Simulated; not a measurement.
# O6HfCs2, a composed functional: a self-consistent calculation at fixed positions

Program: an electronic-structure code (development build), plane waves with its own PAW datasets. The cell is a known structure type with other elements put in, at an estimated volume, with no exact symmetry. It was generated, and needn't be a real material.

## Input

Lengths are in Å, energies in eV and positions fractional. Keys for the starting density, mixing and convergence are left out.

```yaml
crystal:
  lattice:
    - [0.02851051, 4.31843726, 4.34206594]
    - [4.35293789, 0.00963292, 4.36094353]
    - [4.33670376, 4.32108072, 0.02586705]
  atoms:
    - { symbol: O, position: [0.785052, 0.23034, 0.224185] }
    - { symbol: O, position: [0.226849, 0.750987, 0.247332] }
    - { symbol: O, position: [0.241784, 0.761331, 0.752593] }
    - { symbol: O, position: [0.764161, 0.268952, 0.731914] }
    - { symbol: O, position: [0.250298, 0.248492, 0.747308] }
    - { symbol: O, position: [0.759027, 0.757453, 0.239973] }
    - { symbol: Hf, position: [0.979386, 0.010242, 0.009747] }
    - { symbol: Cs, position: [0.269156, 0.245898, 0.250402] }
    - { symbol: Cs, position: [0.747014, 0.753842, 0.745576] }
kpoints:
  mp_grid: { grid: [4, 4, 4], shift: [0.5, 0.5, 0.5] }
magnetization:
  spin_polarized: false
scf:
  occupations: { method: fermi_dirac, width: 0.0113 }
  lower_state_search: "off"
hamiltonian:
  pseudopotentials: { kind: paw }
  xc: { exchange: { slater: 0.14, pbe: 0.86 }, correlation: lyp }
basis:
  ecutwfc: 420
```

## Result

- Free energy: -30315.1943 eV per cell, -3368.3549 eV per atom (its zero depends on the PAW datasets)
- Energy extrapolated to zero smearing: -30315.1894 eV per cell
- Valence electrons: 80
- k-points at the start of the run: 32
- Spin: not polarised

Electrons near each atom are the smooth valence density's integral over a sphere (radii in Å: O 0.95, Hf 1.40, Cs 1.40). The spheres may overlap, only waves up to 11 Å⁻¹ are summed, and the values aren't ionic charges.

| Atom | Electrons |
|---|---|
| O 1 | 5.52 |
| O 2 | 5.37 |
| O 3 | 5.32 |
| O 4 | 5.36 |
| O 5 | 5.32 |
| O 6 | 5.40 |
| Hf 7 | 24.56 |
| Cs 8 | 6.71 |
| Cs 9 | 6.71 |

Long-wave Fourier components of the smooth valence density, as its integral over the cell times exp(-iG·r), in electrons:

| h k l | d, Å | Re | Im |
|---|---|---|---|
| 1 1 1 | 5.022 | 24.7 | 0.08 |
| 0 1 0 | 5.007 | 22.7 | -1.36 |
| 0 0 1 | 4.982 | 22.2 | -1.36 |
| 1 0 0 | 4.978 | 23.7 | 2.83 |
| 1 1 0 | 4.338 | 20.9 | 1.40 |
| 0 1 1 | 4.330 | 21.0 | -3.52 |
| 1 0 1 | 4.315 | 21.1 | 0.81 |
| 1 2 1 | 3.081 | 15.0 | -1.71 |
| 2 1 1 | 3.062 | 15.0 | 1.00 |
| 1 1 2 | 3.061 | 15.1 | -2.51 |
| 0 1 -1 | 3.057 | 15.1 | 1.10 |
| 1 -1 0 | 3.052 | 14.9 | 3.14 |
| 1 0 -1 | 3.049 | 14.8 | 4.60 |
| 2 2 1 | 2.624 | 17.0 | 1.07 |

This state isn't known to be the ground state.
